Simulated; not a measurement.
# F6AgPt, a composed functional: a self-consistent calculation at fixed positions

Program: an electronic-structure code (development build), plane waves with its own PAW datasets. The cell is a known structure type with other elements put in, at an estimated volume. It was generated, and needn't be a real material.

## Input

Lengths are in Å, energies in eV and positions fractional. Keys for the starting density, mixing and convergence are left out.

```yaml
crystal:
  lattice:
    - [5.024761, 0.0, 0.0]
    - [-2.512381, 4.351573, 0.0]
    - [-2.512381, 1.450524, 4.78553]
  atoms:
    - { symbol: F, position: [0.248, 0.085, 0.787] }
    - { symbol: F, position: [0.915, 0.376, 0.787] }
    - { symbol: F, position: [0.624, 0.752, 0.787] }
    - { symbol: F, position: [0.752, 0.915, 0.213] }
    - { symbol: F, position: [0.085, 0.624, 0.213] }
    - { symbol: F, position: [0.376, 0.248, 0.213] }
    - { symbol: Ag, position: [0.5, 0.5, 0.5] }
    - { symbol: Pt, position: [0.0, 0.0, 0.0] }
kpoints:
  mp_grid: { grid: [4, 4, 4], shift: [0.0, 0.0, 0.5] }
magnetization:
  spin_polarized: false
scf:
  occupations: { method: fermi_dirac, width: 0.0957 }
  lower_state_search: "off"
hamiltonian:
  pseudopotentials: { kind: paw }
  xc:
    exchange: { pbe: { weight: 1.0, kappa: 1.277, mu: 0.2751 } }
    correlation: pbe
total_charge: -1
basis:
  ecutwfc: 420
```

## Result

- Free energy: -25144.6432 eV per cell, -3143.0804 eV per atom (its zero depends on the PAW datasets)
- Energy extrapolated to zero smearing: -25144.6432 eV per cell
- Valence electrons: 80
- k-points at the start of the run: 12
- Spin: not polarised

Electrons near each atom are the smooth valence density's integral over a sphere (radii in Å: F 0.96, Ag 1.40, Pt 1.40). The spheres may overlap, only waves up to 11 Å⁻¹ are summed, and the values aren't ionic charges.

| Atom | Electrons |
|---|---|
| F 1 | 6.82 |
| F 2 | 6.82 |
| F 3 | 6.82 |
| F 4 | 6.82 |
| F 5 | 6.82 |
| F 6 | 6.82 |
| Ag 7 | 18.26 |
| Pt 8 | 18.41 |

Long-wave Fourier components of the smooth valence density, as its integral over the cell times exp(-iG·r), in electrons:

| h k l | d, Å | Re | Im |
|---|---|---|---|
| 0 0 1 | 4.785 | 7.15 | 0.00 |
| 1 0 0 | 4.165 | 0.15 | 0.00 |
| 1 -1 -1 | 4.165 | 0.15 | 0.00 |
| 0 1 0 | 4.165 | 0.15 | 0.00 |
| 1 0 -1 | 3.721 | 29.8 | 0.00 |
| 1 -1 0 | 3.721 | 29.8 | 0.00 |
| 0 1 1 | 3.721 | 29.8 | 0.00 |
| 0 1 -1 | 2.769 | 20.1 | 0.00 |
| 1 0 1 | 2.769 | 20.1 | 0.00 |
| 1 -1 -2 | 2.769 | 20.1 | 0.00 |
| 1 -2 -1 | 2.512 | 5.62 | 0.00 |
| 1 1 0 | 2.512 | 5.62 | 0.00 |
| 2 -1 -1 | 2.512 | 5.62 | 0.00 |
| 1 0 -2 | 2.397 | -2.70 | 0.00 |

This state isn't known to be the ground state.
